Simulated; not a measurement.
# F6PdAg, PBEsol with spin-orbit coupling: a self-consistent calculation at fixed positions

Program: an electronic-structure code (development build), plane waves with its own PAW datasets. The cell is a known structure type with other elements put in, at an estimated volume. It was generated, and needn't be a real material.

## Input

Lengths are in Å, energies in eV and positions fractional. Keys for the starting density, mixing and convergence are left out.

```yaml
crystal:
  lattice:
    - [2.498406, 4.32736, 0.0]
    - [-2.498406, 4.32736, 0.0]
    - [0.0, -2.884907, 4.606485]
  atoms:
    - { symbol: F, position: [0.244, 0.624, 0.775] }
    - { symbol: F, position: [0.907, 0.244, 0.775] }
    - { symbol: F, position: [0.624, 0.907, 0.775] }
    - { symbol: F, position: [0.756, 0.376, 0.225] }
    - { symbol: F, position: [0.093, 0.756, 0.225] }
    - { symbol: F, position: [0.376, 0.093, 0.225] }
    - { symbol: Pd, position: [0.0, 0.0, 0.0], spin: 1, spin_axis: [0.5, 0.86603, 0.0] }
    - { symbol: Ag, position: [0.5, 0.5, 0.5] }
kpoints:
  mp_grid: { grid: [4, 4, 4], shift: [0.0, 0.0, 0.5] }
magnetization:
  noncollinear: true
  spin_orbit: true
scf:
  occupations: { method: fermi_dirac }
hamiltonian:
  pseudopotentials: { kind: paw_fr }
  xc: pbesol
basis:
  ecutwfc: 420
```

## Result

- Free energy: -19228.4442 eV per cell, -2403.5555 eV per atom (its zero depends on the PAW datasets)
- Energy extrapolated to zero smearing: -19228.3660 eV per cell
- Valence electrons: 79
- k-points at the start of the run: 32
- Spin: spinor wavefunctions
- Total spin moment of the cell: about (0.4, 0.8, 0.0) μB

Electrons near each atom are the smooth valence density's integral over a sphere (radii in Å: F 0.96, Pd 1.40, Ag 1.40). The spheres may overlap, only waves up to 11 Å⁻¹ are summed, and the values aren't ionic charges. The spin moments are the program's own, under a smooth weight round each atom that overlaps its neighbours', so an atom can show some of a neighbour's spin and they needn't add up to the total.

| Atom | Electrons | Spin moment (x, y, z), μB |
|---|---|---|
| F 1 | 6.72 | 0.03, 0.06, 0.00 |
| F 2 | 6.72 | 0.03, 0.06, 0.00 |
| F 3 | 6.72 | 0.03, 0.06, 0.00 |
| F 4 | 6.72 | 0.03, 0.06, 0.00 |
| F 5 | 6.72 | 0.03, 0.06, 0.00 |
| F 6 | 6.72 | 0.03, 0.06, 0.00 |
| Pd 7 | 18.66 | 0.04, 0.07, 0.00 |
| Ag 8 | 18.17 | 0.17, 0.38, 0.00 |

Long-wave Fourier components of the smooth valence density, as its integral over the cell times exp(-iG·r), in electrons:

| h k l | d, Å | Re | Im |
|---|---|---|---|
| 0 0 1 | 4.606 | 4.79 | 0.00 |
| 0 1 0 | 4.130 | 0.79 | 0.00 |
| 1 0 0 | 4.130 | 0.79 | 0.00 |
| 1 1 -1 | 4.130 | 0.79 | 0.00 |
| 0 1 -1 | 3.667 | 30.2 | 0.00 |
| 1 0 -1 | 3.667 | 30.2 | 0.00 |
| 1 1 0 | 3.667 | 30.2 | 0.00 |
| 0 1 1 | 2.700 | 19.6 | 0.00 |
| 1 0 1 | 2.700 | 19.6 | 0.00 |
| 1 1 -2 | 2.700 | 19.6 | 0.00 |
| 1 -1 0 | 2.498 | 6.45 | 0.00 |
| 1 2 -1 | 2.498 | 6.45 | 0.00 |
| 2 1 -1 | 2.498 | 6.45 | 0.00 |
| 0 1 -2 | 2.329 | -1.85 | 0.00 |

This state isn't known to be the ground state.
